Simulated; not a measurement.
# Si2, r2SCAN: a self-consistent calculation at fixed positions

Program: an electronic-structure code (development build), plane waves with its own PAW datasets. The cell is a crystal's, with a point defect. It was generated, and needn't be a real material.

## Input

Lengths are in Å, energies in eV and positions fractional. Keys for the starting density, mixing and convergence are left out.

```yaml
crystal:
  lattice:
    - [3.959908, 0.102413, 0.004679]
    - [-1.891262, 3.325991, -0.010565]
    - [0.005044, -0.01024, 4.263079]
  atoms:
    - { symbol: Si, position: [0.308703, 0.664002, 0.474451] }
    - { symbol: Si, position: [0.627392, 0.346076, 0.502257] }
kpoints:
  mp_grid: { grid: [5, 5, 4], shift: [0.0, 0.0, 0.5] }
magnetization:
  spin_polarized: false
scf:
  occupations: { method: cold, width: 0.1526 }
  lower_state_search: "off"
hamiltonian:
  pseudopotentials: { kind: paw }
  xc: r2scan
basis:
  ecutwfc: 500
```

## Result

- Free energy: -1276.5220 eV per cell, -638.2610 eV per atom (its zero depends on the PAW datasets)
- Energy extrapolated to zero smearing: -1276.5223 eV per cell
- Valence electrons: 8
- k-points at the start of the run: 50
- Spin: not polarised

Electrons near each atom are the smooth valence density's integral over a sphere (radii in Å: Si 1.40). The spheres may overlap, only waves up to 11 Å⁻¹ are summed, and the values aren't ionic charges.

| Atom | Electrons |
|---|---|
| Si 1 | 3.48 |
| Si 2 | 3.48 |

Long-wave Fourier components of the smooth valence density, as its integral over the cell times exp(-iG·r), in electrons:

| h k l | d, Å | Re | Im |
|---|---|---|---|
| 0 0 1 | 4.263 | -4.09 | -0.30 |
| 1 0 0 | 3.493 | -1.69 | -0.34 |
| 0 1 0 | 3.374 | -1.56 | 0.05 |
| 1 -1 0 | 3.338 | -1.06 | -0.25 |
| 1 0 -1 | 2.702 | 0.97 | 0.12 |
| 1 0 1 | 2.701 | 0.75 | 0.21 |
| 0 1 -1 | 2.652 | 0.70 | -0.07 |
| 0 1 1 | 2.639 | 0.86 | 0.04 |
| 1 -1 1 | 2.634 | 0.65 | 0.20 |
| 1 -1 -1 | 2.622 | 0.48 | 0.08 |
| 0 0 2 | 2.131 | 0.51 | 0.07 |
| 1 1 0 | 2.001 | -0.09 | -0.01 |
| 2 -1 0 | 1.978 | -0.20 | -0.09 |
| 1 -2 0 | 1.913 | -0.31 | -0.08 |

This state isn't known to be the ground state.
